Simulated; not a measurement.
# DyFe2Si2, PBE: a self-consistent calculation at fixed positions

Program: an electronic-structure code (development build), plane waves with its own PAW datasets. The cell is a known structure type with other elements put in, at an estimated volume. It was generated, and needn't be a real material.

## Input

Lengths are in Å, energies in eV and positions fractional. Keys for the starting density, mixing and convergence are left out.

```yaml
crystal:
  lattice:
    - [0.0, 3.805404, 0.0]
    - [3.805404, 0.0, 0.0]
    - [1.902702, 1.902702, -5.078713]
  atoms:
    - { symbol: Dy, position: [0.0, 0.0, 0.0] }
    - { symbol: Fe, position: [0.75, 0.25, 0.5] }
    - { symbol: Fe, position: [0.25, 0.75, 0.5] }
    - { symbol: Si, position: [0.375, 0.375, 0.25] }
    - { symbol: Si, position: [0.625, 0.625, 0.75] }
kpoints:
  mp_grid: { grid: [5, 5, 4], shift: [0.0, 0.0, 0.0] }
magnetization:
  spin_polarized: false
scf:
  occupations: { method: fermi_dirac }
  lower_state_search: "off"
hamiltonian:
  pseudopotentials: { kind: paw }
  xc: pbe
basis:
  ecutwfc: 420
```

## Result

- Free energy: -20837.3675 eV per cell, -4167.4735 eV per atom (its zero depends on the PAW datasets)
- Energy extrapolated to zero smearing: -20836.9191 eV per cell
- Valence electrons: 60
- k-points at the start of the run: 33
- Spin: not polarised

Electrons near each atom are the smooth valence density's integral over a sphere (radii in Å: Dy 1.40, Fe 1.40, Si 1.40). The spheres may overlap, only waves up to 11 Å⁻¹ are summed, and the values aren't ionic charges.

| Atom | Electrons |
|---|---|
| Dy 1 | 17.99 |
| Fe 2 | 16.20 |
| Fe 3 | 16.20 |
| Si 4 | 3.93 |
| Si 5 | 3.93 |

Long-wave Fourier components of the smooth valence density, as its integral over the cell times exp(-iG·r), in electrons:

| h k l | d, Å | Re | Im |
|---|---|---|---|
| 0 0 1 | 5.079 | -11.7 | 0.00 |
| 0 1 0 | 3.563 | 11.8 | 0.00 |
| 0 1 1 | 3.563 | 11.8 | 0.00 |
| 1 0 0 | 3.563 | 11.8 | 0.00 |
| 1 0 1 | 3.563 | 11.8 | 0.00 |
| 1 1 1 | 2.691 | -8.27 | 0.00 |
| 1 -1 0 | 2.691 | -8.27 | 0.00 |
| 0 0 2 | 2.539 | 30.3 | 0.00 |
| 0 1 2 | 2.530 | 11.9 | 0.00 |
| 0 1 -1 | 2.530 | 11.9 | 0.00 |
| 1 0 2 | 2.530 | 11.9 | 0.00 |
| 1 0 -1 | 2.530 | 11.9 | 0.00 |
| 1 1 0 | 2.378 | 29.9 | 0.00 |
| 1 1 2 | 2.378 | 29.9 | 0.00 |

This state isn't known to be the ground state.
